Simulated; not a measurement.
# S6P2Pb2, a composed functional: a self-consistent calculation at fixed positions

Program: an electronic-structure code (development build), plane waves with its own PAW datasets. The cell is a known structure type with other elements put in, then strained and with its atoms displaced. It was generated, and needn't be a real material.

## Input

Lengths are in Å, energies in eV and positions fractional. Keys for the starting density, mixing and convergence are left out.

```yaml
crystal:
  lattice:
    - [0.007314, 6.850406, 0.000514]
    - [3.932575, -3.420658, 4.485163]
    - [3.952943, 3.429076, -4.496644]
  atoms:
    - { symbol: S, position: [0.495938, 0.291655, 0.299481] }
    - { symbol: S, position: [0.510594, 0.714113, 0.678202] }
    - { symbol: P, position: [0.320501, 0.35043, 0.646953] }
    - { symbol: P, position: [0.671779, 0.658908, 0.337124] }
    - { symbol: Pb, position: [0.013863, 0.755007, 0.724805] }
    - { symbol: Pb, position: [0.990983, 0.268447, 0.255081] }
    - { symbol: S, position: [0.475085, 0.225003, 0.773934] }
    - { symbol: S, position: [0.959099, 0.189033, 0.815194] }
    - { symbol: S, position: [0.539096, 0.786442, 0.231229] }
    - { symbol: S, position: [0.041547, 0.791644, 0.234543] }
kpoints:
  mp_grid: { grid: [4, 3, 3], shift: [0.0, 0.5, 0.5] }
magnetization:
  spin_polarized: false
scf:
  occupations: { method: fermi_dirac }
  lower_state_search: "off"
hamiltonian:
  pseudopotentials: { kind: paw }
  xc: { exchange: r2scan, correlation: pbe }
basis:
  ecutwfc: 500
```

## Result

- Free energy: -30792.9601 eV per cell, -3079.2960 eV per atom (its zero depends on the PAW datasets)
- Energy extrapolated to zero smearing: -30792.8919 eV per cell
- Valence electrons: 74
- k-points at the start of the run: 19
- Spin: not polarised

Electrons near each atom are the smooth valence density's integral over a sphere (radii in Å: S 1.32, P 1.39, Pb 1.40). The spheres may overlap, only waves up to 11 Å⁻¹ are summed, and the values aren't ionic charges.

| Atom | Electrons |
|---|---|
| S 1 | 5.55 |
| S 2 | 5.61 |
| P 3 | 5.32 |
| P 4 | 5.61 |
| Pb 5 | 11.72 |
| Pb 6 | 11.72 |
| S 7 | 5.24 |
| S 8 | 5.46 |
| S 9 | 5.45 |
| S 10 | 5.40 |

Long-wave Fourier components of the smooth valence density, as its integral over the cell times exp(-iG·r), in electrons:

| h k l | d, Å | Re | Im |
|---|---|---|---|
| 0 0 1 | 5.934 | -6.21 | -0.96 |
| 0 1 0 | 5.917 | -2.50 | 0.33 |
| 1 0 0 | 5.447 | 9.51 | 0.16 |
| 1 -1 1 | 5.447 | 8.88 | 3.23 |
| 1 0 1 | 5.177 | 9.72 | 0.49 |
| 1 -1 0 | 5.166 | 7.49 | 0.11 |
| 0 1 -1 | 4.491 | 11.1 | -4.67 |
| 0 1 1 | 3.943 | -4.29 | -1.11 |
| 2 -1 1 | 3.425 | 14.0 | 4.46 |
| 1 -1 2 | 3.396 | -0.88 | 1.18 |
| 1 0 -1 | 3.393 | -1.15 | 0.54 |
| 1 1 0 | 3.389 | 0.79 | 0.30 |
| 1 -2 1 | 3.386 | -2.60 | 0.79 |
| 1 0 2 | 3.199 | -13.2 | -0.28 |

This state isn't known to be the ground state.
